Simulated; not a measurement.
# SrFeO2, PBE +U: a self-consistent calculation at fixed positions

Program: an electronic-structure code (development build), plane waves with its own PAW datasets. The cell is strained, with displaced atoms. It was generated, and needn't be a real material.

## Input

Lengths are in Å, energies in eV and positions fractional. Keys for the starting density, mixing and convergence are left out.

```yaml
crystal:
  lattice:
    - [3.938383, 0.051896, 0.078042]
    - [0.051896, 3.898079, 0.108902]
    - [0.067947, 0.094815, 3.487734]
  atoms:
    - { symbol: Sr, position: [0.543696, 0.481266, 0.543043] }
    - { symbol: Fe, position: [0.97803, 0.980748, 0.016709] }
    - { symbol: O, position: [0.4655, 0.016812, 0.057717] }
    - { symbol: O, position: [0.008358, 0.481302, 0.001346] }
kpoints:
  mp_grid: { grid: [5, 5, 5], shift: [0.5, 0.0, 0.0] }
magnetization:
  spin_polarized: true
scf:
  occupations: { method: methfessel_paxton, width: 0.1979 }
hamiltonian:
  pseudopotentials: { kind: paw }
  xc: pbe
  hubbard:
    projectors: all-electron-ortho-atomic
    sites: [{ species: Fe, l: d, u: 2.68, j: 0.72 }]
basis:
  ecutwfc: 420
```

## Result

- Free energy: -9161.0152 eV per cell, -2290.2538 eV per atom (its zero depends on the PAW datasets)
- Energy extrapolated to zero smearing: -9161.0154 eV per cell
- Valence electrons: 38
- k-points at the start of the run: 63
- Spin: collinear
- Total spin moment of the cell: about 3.5 μB

Electrons near each atom are the smooth valence density's integral over a sphere (radii in Å: Sr 1.40, Fe 1.40, O 0.95). The spheres may overlap, only waves up to 11 Å⁻¹ are summed, and the values aren't ionic charges. The spin moments are the program's own, from other spheres that don't overlap.

| Atom | Electrons | Spin moment, μB |
|---|---|---|
| Sr 1 | 8.18 | 0.00 |
| Fe 2 | 15.95 | 2.93 |
| O 3 | 5.69 | 0.11 |
| O 4 | 5.72 | 0.11 |

Eigenvalues of the Hubbard occupation matrices (spin up; spin down):

- Fe 2 3d: 0.89 0.92 0.99 1.00 1.00; 0.06 0.07 0.23 0.34 0.86

Long-wave Fourier components of the smooth valence density, as its integral over the cell times exp(-iG·r), in electrons:

| h k l | d, Å | Re | Im |
|---|---|---|---|
| 1 0 0 | 3.935 | 6.90 | 2.05 |
| 0 1 0 | 3.893 | 6.63 | -0.32 |
| 0 0 1 | 3.482 | 16.3 | -1.60 |
| 1 1 0 | 2.803 | 6.18 | 1.37 |
| 1 -1 0 | 2.734 | 6.39 | -2.04 |
| 0 1 1 | 2.668 | 14.0 | -2.77 |
| 1 0 1 | 2.659 | 13.9 | -1.34 |
| 1 0 -1 | 2.560 | 14.3 | 0.08 |
| 0 1 -1 | 2.528 | 13.2 | 4.18 |
| 1 1 1 | 2.257 | -0.46 | 3.38 |
| 1 -1 -1 | 2.162 | 0.28 | -0.14 |
| 1 -1 1 | 2.138 | 0.20 | 1.60 |
| 1 1 -1 | 2.116 | -0.52 | 1.14 |
| 2 0 0 | 1.968 | 15.6 | 2.09 |

This state isn't known to be the ground state.
